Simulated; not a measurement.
# NaTiO3, r2SCAN +U with spin-orbit coupling: a self-consistent calculation at fixed positions

Program: an electronic-structure code (development build), plane waves with its own PAW datasets. The cell is a known structure type with other elements put in, at an estimated volume. It was generated, and needn't be a real material.

## Input

Lengths are in Å, energies in eV and positions fractional. Keys for the starting density, mixing and convergence are left out.

```yaml
crystal:
  lattice:
    - [3.893432, 0.0, 0.0]
    - [0.0, 3.893432, 0.0]
    - [0.0, 0.0, 3.893432]
  atoms:
    - { symbol: Na, position: [0.0, 0.0, 0.0] }
    - { symbol: Ti, position: [0.5, 0.5, 0.5], spin: 1, spin_axis: [0.0, 0.0, 1.0] }
    - { symbol: O, position: [0.5, 0.5, 0.0] }
    - { symbol: O, position: [0.0, 0.5, 0.5] }
    - { symbol: O, position: [0.5, 0.0, 0.5] }
kpoints:
  mp_grid: { grid: [5, 5, 5], shift: [0.5, 0.5, 0.5] }
magnetization:
  noncollinear: true
  spin_orbit: true
scf:
  occupations: { method: gaussian, width: 0.0141 }
hamiltonian:
  pseudopotentials: { kind: paw_fr }
  xc: r2scan
  hubbard:
    projectors: all-electron-ortho-atomic
    sites: [{ species: Ti, l: d, u_eff: 4.43 }]
basis:
  ecutwfc: 500
```

## Result

- Free energy: -5698.4997 eV per cell, -1139.6999 eV per atom (its zero depends on the PAW datasets)
- Energy extrapolated to zero smearing: -5698.4995 eV per cell
- Valence electrons: 39
- k-points at the start of the run: 18
- Spin: spinor wavefunctions
- Total spin moment of the cell: about (0.0, 0.0, -1.0) μB

Electrons near each atom are the smooth valence density's integral over a sphere (radii in Å: Na 1.40, Ti 1.40, O 0.95). The spheres may overlap, only waves up to 11 Å⁻¹ are summed, and the values aren't ionic charges. The spin moments are the program's own, under a smooth weight round each atom that overlaps its neighbours', so an atom can show some of a neighbour's spin and they needn't add up to the total.

| Atom | Electrons | Spin moment (x, y, z), μB |
|---|---|---|
| Na 1 | 8.21 | 0.00, 0.00, 0.00 |
| Ti 2 | 11.88 | 0.00, 0.00, 0.06 |
| O 3 | 5.68 | 0.00, 0.00, -0.35 |
| O 4 | 5.68 | 0.00, 0.00, -0.35 |
| O 5 | 5.68 | 0.00, 0.00, -0.35 |

Eigenvalues of the Hubbard occupation matrices (spin and orbital together):

- Ti 2 3d: 0.13 0.13 0.13 0.18 0.18 0.18 0.27 0.27 0.29 0.29

Long-wave Fourier components of the smooth valence density, as its integral over the cell times exp(-iG·r), in electrons:

| h k l | d, Å | Re | Im |
|---|---|---|---|
| 0 0 1 | 3.893 | -6.20 | 0.00 |
| 0 1 0 | 3.893 | -6.20 | 0.00 |
| 1 0 0 | 3.893 | -6.20 | 0.00 |
| 0 1 1 | 2.753 | 8.73 | 0.00 |
| 0 1 -1 | 2.753 | 8.73 | 0.00 |
| 1 0 1 | 2.753 | 8.73 | 0.00 |
| 1 0 -1 | 2.753 | 8.73 | 0.00 |
| 1 1 0 | 2.753 | 8.73 | 0.00 |
| 1 -1 0 | 2.753 | 8.73 | 0.00 |
| 1 1 1 | 2.248 | 10.9 | 0.00 |
| 1 1 -1 | 2.248 | 10.9 | 0.00 |
| 1 -1 1 | 2.248 | 10.9 | 0.00 |
| 1 -1 -1 | 2.248 | 10.9 | 0.00 |
| 0 0 2 | 1.947 | 18.6 | 0.00 |

This state isn't known to be the ground state.
